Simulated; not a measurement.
# PbRb2Cl6, r2SCAN: a self-consistent calculation at fixed positions

Program: an electronic-structure code (development build), plane waves with its own PAW datasets. The cell matches entry 1010179 of the Crystallography Open Database, at 1.001 times its volume per atom.

## Input

Lengths are in Å, energies in eV and positions fractional. Keys for the starting density, mixing and convergence are left out.

```yaml
crystal:
  lattice:
    - [0.0, 5.0998, 5.0998]
    - [5.0998, 0.0, 5.0998]
    - [5.0998, 5.0998, 0.0]
  atoms:
    - { symbol: Pb, position: [0.0, 0.0, 0.0] }
    - { symbol: Rb, position: [0.25, 0.25, 0.25] }
    - { symbol: Rb, position: [0.75, 0.75, 0.75] }
    - { symbol: Cl, position: [0.755, 0.245, 0.245] }
    - { symbol: Cl, position: [0.245, 0.755, 0.245] }
    - { symbol: Cl, position: [0.245, 0.755, 0.755] }
    - { symbol: Cl, position: [0.755, 0.245, 0.755] }
    - { symbol: Cl, position: [0.245, 0.245, 0.755] }
    - { symbol: Cl, position: [0.755, 0.755, 0.245] }
kpoints:
  mp_grid: { grid: [3, 3, 3], shift: [0.0, 0.0, 0.0] }
magnetization:
  spin_polarized: false
scf:
  occupations: { method: gaussian, width: 0.0221 }
  lower_state_search: "off"
hamiltonian:
  pseudopotentials: { kind: paw }
  xc: r2scan
basis:
  ecutwfc: 500
```

## Result

- Free energy: -24991.9831 eV per cell, -2776.8870 eV per atom (its zero depends on the PAW datasets)
- Energy extrapolated to zero smearing: -24991.9831 eV per cell
- Valence electrons: 74
- k-points at the start of the run: 4
- Spin: not polarised

Electrons near each atom are the smooth valence density's integral over a sphere (radii in Å: Pb 1.40, Rb 1.40, Cl 1.28). The spheres may overlap, only waves up to 11 Å⁻¹ are summed, and the values aren't ionic charges.

| Atom | Electrons |
|---|---|
| Pb 1 | 12.03 |
| Rb 2 | 7.44 |
| Rb 3 | 7.44 |
| Cl 4 | 6.22 |
| Cl 5 | 6.22 |
| Cl 6 | 6.22 |
| Cl 7 | 6.22 |
| Cl 8 | 6.22 |
| Cl 9 | 6.22 |

Long-wave Fourier components of the smooth valence density, as its integral over the cell times exp(-iG·r), in electrons:

| h k l | d, Å | Re | Im |
|---|---|---|---|
| 0 0 1 | 5.889 | 12.5 | 0.00 |
| 0 1 0 | 5.889 | 12.5 | 0.00 |
| 1 0 0 | 5.889 | 12.5 | 0.00 |
| 1 1 1 | 5.889 | 12.5 | 0.00 |
| 0 1 1 | 5.100 | 8.78 | 0.00 |
| 1 0 1 | 5.100 | 8.78 | 0.00 |
| 1 1 0 | 5.100 | 8.78 | 0.00 |
| 1 2 1 | 3.606 | 10.0 | 0.00 |
| 2 1 1 | 3.606 | 10.0 | 0.00 |
| 0 1 -1 | 3.606 | 10.0 | 0.00 |
| 1 0 -1 | 3.606 | 10.0 | 0.00 |
| 1 1 2 | 3.606 | 10.0 | 0.00 |
| 1 -1 0 | 3.606 | 10.0 | 0.00 |
| 0 1 2 | 3.075 | 7.35 | 0.00 |

This state isn't known to be the ground state.
